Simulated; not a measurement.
# Ho3Al8, PBE: a self-consistent calculation at fixed positions

Program: an electronic-structure code (development build), plane waves with its own PAW datasets. The cell is a crystal's, with a point defect. It was generated, and needn't be a real material.

## Input

Lengths are in Å, energies in eV and positions fractional. Keys for the starting density, mixing and convergence are left out.

```yaml
crystal:
  lattice:
    - [6.228084, -0.043419, -0.032565]
    - [-3.151644, 5.424081, 0.028644]
    - [-0.012083, -3.585295, 7.073409]
  atoms:
    - { symbol: Ho, position: [0.01214, 0.978236, 0.959941] }
    - { symbol: Al, position: [0.557939, 0.072653, 0.028654] }
    - { symbol: Al, position: [0.032651, 0.481944, 0.007458] }
    - { symbol: Al, position: [0.493407, 0.479738, 0.959864] }
    - { symbol: Ho, position: [0.226855, 0.431102, 0.65833] }
    - { symbol: Ho, position: [0.756841, 0.532658, 0.292272] }
    - { symbol: Al, position: [0.26987, 0.628434, 0.355653] }
    - { symbol: Al, position: [0.279171, 0.014893, 0.335057] }
    - { symbol: Al, position: [0.314783, 0.006187, 0.705143] }
    - { symbol: Al, position: [0.718709, 0.394553, 0.653747] }
    - { symbol: Al, position: [0.742304, 0.947558, 0.67563] }
kpoints:
  mp_grid: { grid: [4, 4, 3], shift: [0.5, 0.5, 0.0] }
magnetization:
  spin_polarized: false
scf:
  occupations: { method: fermi_dirac }
  lower_state_search: "off"
hamiltonian:
  pseudopotentials: { kind: paw }
  xc: pbe
basis:
  ecutwfc: 420
```

## Result

- Free energy: -38251.1623 eV per cell, -3477.3784 eV per atom (its zero depends on the PAW datasets)
- Energy extrapolated to zero smearing: -38250.1438 eV per cell
- Valence electrons: 87
- k-points at the start of the run: 24
- Spin: not polarised

Electrons near each atom are the smooth valence density's integral over a sphere (radii in Å: Ho 1.40, Al 1.40). The spheres may overlap, only waves up to 11 Å⁻¹ are summed, and the values aren't ionic charges.

| Atom | Electrons |
|---|---|
| Ho 1 | 19.08 |
| Al 2 | 2.16 |
| Al 3 | 2.09 |
| Al 4 | 2.18 |
| Ho 5 | 19.05 |
| Ho 6 | 19.14 |
| Al 7 | 2.07 |
| Al 8 | 2.07 |
| Al 9 | 2.23 |
| Al 10 | 2.02 |
| Al 11 | 2.05 |

Long-wave Fourier components of the smooth valence density, as its integral over the cell times exp(-iG·r), in electrons:

| h k l | d, Å | Re | Im |
|---|---|---|---|
| 0 0 1 | 7.081 | 4.32 | 4.76 |
| 1 -1 0 | 5.273 | 21.3 | -6.00 |
| 0 1 -1 | 5.230 | 17.5 | -4.59 |
| 1 0 0 | 5.192 | 17.6 | -2.60 |
| 0 1 0 | 4.824 | -14.9 | -2.09 |
| 1 -1 1 | 4.811 | -16.1 | -0.64 |
| 1 0 -1 | 4.801 | -13.2 | -0.65 |
| 1 -1 -1 | 3.818 | 37.5 | -12.7 |
| 0 1 -2 | 3.779 | 39.5 | -10.6 |
| 1 0 1 | 3.761 | 38.8 | 8.30 |
| 0 0 2 | 3.541 | -5.81 | 0.85 |
| 0 1 1 | 3.347 | 31.7 | 10.3 |
| 1 0 -2 | 3.341 | 28.5 | -12.5 |
| 1 -1 2 | 3.327 | 29.3 | 9.52 |

This state isn't known to be the ground state.
